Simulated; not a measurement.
# Br6Co2, r2SCAN: a self-consistent calculation at fixed positions

Program: an electronic-structure code (development build), plane waves with its own PAW datasets. The cell is a known structure type with other elements put in, then strained and with its atoms displaced. It was generated, and needn't be a real material.

## Input

Lengths are in Å, energies in eV and positions fractional. Keys for the starting density, mixing and convergence are left out.

```yaml
crystal:
  lattice:
    - [7.305451, 0.000485, 0.010009]
    - [-3.652305, 6.332461, -0.008116]
    - [0.005713, -0.002051, 4.198516]
  atoms:
    - { symbol: Br, position: [0.382147, 0.284694, 0.300215] }
    - { symbol: Br, position: [0.037708, 0.301743, 0.797589] }
    - { symbol: Br, position: [0.669801, 0.058166, 0.270032] }
    - { symbol: Br, position: [0.587024, 0.734019, 0.759913] }
    - { symbol: Br, position: [0.917548, 0.625137, 0.220446] }
    - { symbol: Br, position: [0.251498, 0.895, 0.704216] }
    - { symbol: Co, position: [0.322917, 0.655501, 0.348922] }
    - { symbol: Co, position: [0.694303, 0.383384, 0.737451] }
kpoints:
  mp_grid: { grid: [3, 3, 4], shift: [0.0, 0.0, 0.0] }
magnetization:
  spin_polarized: false
scf:
  occupations: { method: fermi_dirac }
  lower_state_search: "off"
hamiltonian:
  pseudopotentials: { kind: paw }
  xc: r2scan
basis:
  ecutwfc: 500
```

## Result

- Free energy: -27016.6545 eV per cell, -3377.0818 eV per atom (its zero depends on the PAW datasets)
- Energy extrapolated to zero smearing: -27016.4981 eV per cell
- Valence electrons: 76
- k-points at the start of the run: 19
- Spin: not polarised

Electrons near each atom are the smooth valence density's integral over a sphere (radii in Å: Br 1.40, Co 1.39). The spheres may overlap, only waves up to 11 Å⁻¹ are summed, and the values aren't ionic charges.

| Atom | Electrons |
|---|---|
| Br 1 | 5.97 |
| Br 2 | 5.94 |
| Br 3 | 5.96 |
| Br 4 | 6.02 |
| Br 5 | 5.98 |
| Br 6 | 6.00 |
| Co 7 | 15.97 |
| Co 8 | 15.82 |

Long-wave Fourier components of the smooth valence density, as its integral over the cell times exp(-iG·r), in electrons:

| h k l | d, Å | Re | Im |
|---|---|---|---|
| 0 1 0 | 6.333 | -18.1 | 2.64 |
| 1 0 0 | 6.329 | -13.6 | 0.53 |
| 1 -1 0 | 6.328 | -15.3 | -0.24 |
| 0 0 1 | 4.199 | -10.3 | 2.61 |
| 1 1 0 | 3.655 | 18.0 | -6.21 |
| 1 -2 0 | 3.655 | 17.3 | 8.02 |
| 2 -1 0 | 3.653 | 17.6 | -2.69 |
| 1 -1 1 | 3.503 | 19.2 | -3.12 |
| 1 0 1 | 3.502 | -10.9 | 9.28 |
| 0 1 -1 | 3.501 | -9.97 | -2.74 |
| 0 1 1 | 3.498 | 16.6 | -8.17 |
| 1 0 -1 | 3.496 | 23.4 | 5.83 |
| 1 -1 -1 | 3.494 | -10.9 | -4.97 |
| 0 2 0 | 3.166 | -8.53 | 1.31 |

This state isn't known to be the ground state.
